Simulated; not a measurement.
# GdCr2Zn2, PBE: a self-consistent calculation at fixed positions

Program: an electronic-structure code (development build), plane waves with its own PAW datasets. The cell is a known structure type with other elements put in, then strained and with its atoms displaced. It was generated, and needn't be a real material.

## Input

Lengths are in Å, energies in eV and positions fractional. Keys for the starting density, mixing and convergence are left out.

```yaml
crystal:
  lattice:
    - [2.020306, 3.452396, 0.063052]
    - [-2.081707, 3.487846, -0.042979]
    - [0.168148, 0.018379, 6.517023]
  atoms:
    - { symbol: Gd, position: [0.985243, 0.005411, 0.979303] }
    - { symbol: Cr, position: [0.332502, 0.325483, 0.647628] }
    - { symbol: Cr, position: [0.642884, 0.622191, 0.337513] }
    - { symbol: Zn, position: [0.326902, 0.324012, 0.254344] }
    - { symbol: Zn, position: [0.594727, 0.740042, 0.706431] }
kpoints:
  mp_grid: { grid: [5, 5, 3], shift: [0.0, 0.0, 0.0] }
magnetization:
  spin_polarized: false
scf:
  occupations: { method: fermi_dirac }
  lower_state_search: "off"
hamiltonian:
  pseudopotentials: { kind: paw }
  xc: pbe
basis:
  ecutwfc: 420
```

## Result

- Free energy: -22713.5508 eV per cell, -4542.7102 eV per atom (its zero depends on the PAW datasets)
- Energy extrapolated to zero smearing: -22713.0650 eV per cell
- Valence electrons: 70
- k-points at the start of the run: 38
- Spin: not polarised

Electrons near each atom are the smooth valence density's integral over a sphere (radii in Å: Gd 1.40, Cr 1.40, Zn 1.40). The spheres may overlap, only waves up to 11 Å⁻¹ are summed, and the values aren't ionic charges.

| Atom | Electrons |
|---|---|
| Gd 1 | 15.90 |
| Cr 2 | 13.39 |
| Cr 3 | 13.33 |
| Zn 4 | 11.72 |
| Zn 5 | 11.87 |

Long-wave Fourier components of the smooth valence density, as its integral over the cell times exp(-iG·r), in electrons:

| h k l | d, Å | Re | Im |
|---|---|---|---|
| 0 0 1 | 6.510 | -1.98 | 0.96 |
| 0 1 0 | 3.556 | -4.85 | -1.49 |
| 1 0 0 | 3.501 | -11.5 | -2.77 |
| 1 1 0 | 3.470 | -4.62 | -1.35 |
| 0 0 2 | 3.255 | -12.7 | -1.89 |
| 0 1 -1 | 3.177 | 20.9 | -8.13 |
| 1 0 1 | 3.146 | 19.5 | 0.77 |
| 1 1 1 | 3.070 | 14.9 | 1.32 |
| 0 1 1 | 3.068 | 13.6 | 6.28 |
| 1 1 -1 | 3.054 | 15.9 | 3.81 |
| 1 0 -1 | 3.024 | 17.6 | 1.17 |
| 0 1 -2 | 2.452 | 23.2 | -1.14 |
| 1 0 2 | 2.442 | 10.4 | 7.47 |
| 1 1 2 | 2.382 | 26.4 | 8.89 |

This state isn't known to be the ground state.
